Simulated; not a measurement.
# NAsTe3, LDA: a self-consistent calculation at fixed positions

Program: an electronic-structure code (development build), plane waves with its own PAW datasets. The cell is a known structure type with other elements put in, at an estimated volume. It was generated, and needn't be a real material.

## Input

Lengths are in Å, energies in eV and positions fractional. Keys for the starting density, mixing and convergence are left out.

```yaml
crystal:
  lattice:
    - [5.111444, 0.0, 0.0]
    - [0.0, 5.111444, 0.0]
    - [0.0, 0.0, 5.111444]
  atoms:
    - { symbol: "N", position: [0.5, 0.5, 0.5] }
    - { symbol: As, position: [0.0, 0.0, 0.0] }
    - { symbol: Te, position: [0.0, 0.5, 0.5] }
    - { symbol: Te, position: [0.5, 0.0, 0.5] }
    - { symbol: Te, position: [0.5, 0.5, 0.0] }
kpoints:
  mp_grid: { grid: [4, 4, 4], shift: [0.5, 0.5, 0.5] }
magnetization:
  spin_polarized: false
scf:
  occupations: { method: fermi_dirac }
  lower_state_search: "off"
hamiltonian:
  pseudopotentials: { kind: paw }
  xc: lda
basis:
  ecutwfc: 420
```

## Result

- Free energy: -25623.9208 eV per cell, -5124.7842 eV per atom (its zero depends on the PAW datasets)
- Energy extrapolated to zero smearing: -25623.8505 eV per cell
- Valence electrons: 68
- k-points at the start of the run: 4
- Spin: not polarised

Electrons near each atom are the smooth valence density's integral over a sphere (radii in Å: N 1.02, As 1.40, Te 1.40). The spheres may overlap, only waves up to 11 Å⁻¹ are summed, and the values aren't ionic charges.

| Atom | Electrons |
|---|---|
| N 1 | 4.46 |
| As 2 | 13.41 |
| Te 3 | 13.81 |
| Te 4 | 13.81 |
| Te 5 | 13.81 |

Long-wave Fourier components of the smooth valence density, as its integral over the cell times exp(-iG·r), in electrons:

| h k l | d, Å | Re | Im |
|---|---|---|---|
| 0 0 1 | 5.111 | -4.42 | 0.00 |
| 0 1 0 | 5.111 | -4.42 | 0.00 |
| 1 0 0 | 5.111 | -4.42 | 0.00 |
| 0 1 1 | 3.614 | 3.99 | 0.00 |
| 0 1 -1 | 3.614 | 3.99 | 0.00 |
| 1 0 1 | 3.614 | 3.99 | 0.00 |
| 1 0 -1 | 3.614 | 3.99 | 0.00 |
| 1 1 0 | 3.614 | 3.99 | 0.00 |
| 1 -1 0 | 3.614 | 3.99 | 0.00 |
| 1 1 1 | 2.951 | 34.0 | 0.00 |
| 1 1 -1 | 2.951 | 34.0 | 0.00 |
| 1 -1 1 | 2.951 | 34.0 | 0.00 |
| 1 -1 -1 | 2.951 | 34.0 | 0.00 |
| 0 0 2 | 2.556 | 35.7 | 0.00 |

This state isn't known to be the ground state.
